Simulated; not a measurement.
# NiP, PBE: a self-consistent calculation at fixed positions

Program: an electronic-structure code (development build), plane waves with its own PAW datasets. The cell is a known structure type with other elements put in, at an estimated volume. It was generated, and needn't be a real material.

## Input

Lengths are in Å, energies in eV and positions fractional. Keys for the starting density, mixing and convergence are left out.

```yaml
crystal:
  lattice:
    - [0.0, 2.43883114, 2.43883114]
    - [2.43883114, 0.0, 2.43883114]
    - [2.43883114, 2.43883114, 0.0]
  atoms:
    - { symbol: Ni, position: [0.0, 0.0, 0.0], spin: 3.0 }
    - { symbol: P, position: [0.5, 0.5, 0.5] }
kpoints:
  mp_grid: { grid: [6, 6, 6], shift: [0.0, 0.0, 0.0] }
magnetization:
  spin_polarized: true
scf:
  occupations: { method: gaussian, width: 0.0213 }
hamiltonian:
  pseudopotentials: { kind: paw }
  xc: pbe
basis:
  ecutwfc: 420
```

## Result

- Free energy: -6595.4853 eV per cell, -3297.7427 eV per atom (its zero depends on the PAW datasets)
- Energy extrapolated to zero smearing: -6595.4849 eV per cell
- Valence electrons: 23
- k-points at the start of the run: 16
- Spin: collinear
- Total spin moment of the cell: about 0.0 μB

Electrons near each atom are the smooth valence density's integral over a sphere (radii in Å: Ni 1.38, P 1.39). The spheres may overlap, only waves up to 11 Å⁻¹ are summed, and the values aren't ionic charges. The spin moments are the program's own, from other spheres that don't overlap.

| Atom | Electrons | Spin moment, μB |
|---|---|---|
| Ni 1 | 17.67 | 0.01 |
| P 2 | 4.57 | 0.01 |

Long-wave Fourier components of the smooth valence density, as the integral over the cell of the density times exp(-iG·r), in electrons:

| h k l | d, Å | Re | Im |
|---|---|---|---|
| 0 0 1 | 2.816 | 11.7 | 0.00 |
| 0 1 0 | 2.816 | 11.7 | 0.00 |
| 1 0 0 | 2.816 | 11.7 | 0.00 |
| 1 1 1 | 2.816 | 11.7 | 0.00 |
| 0 1 1 | 2.439 | 13.0 | 0.00 |
| 1 0 1 | 2.439 | 13.0 | 0.00 |
| 1 1 0 | 2.439 | 13.0 | 0.00 |
| 1 2 1 | 1.724 | 9.13 | 0.00 |
| 2 1 1 | 1.724 | 9.13 | 0.00 |
| 0 1 -1 | 1.724 | 9.13 | 0.00 |
| 1 0 -1 | 1.724 | 9.13 | 0.00 |
| 1 1 2 | 1.724 | 9.13 | 0.00 |
| 1 -1 0 | 1.724 | 9.13 | 0.00 |
| 0 1 2 | 1.471 | 7.82 | 0.00 |

This state isn't known to be the ground state.
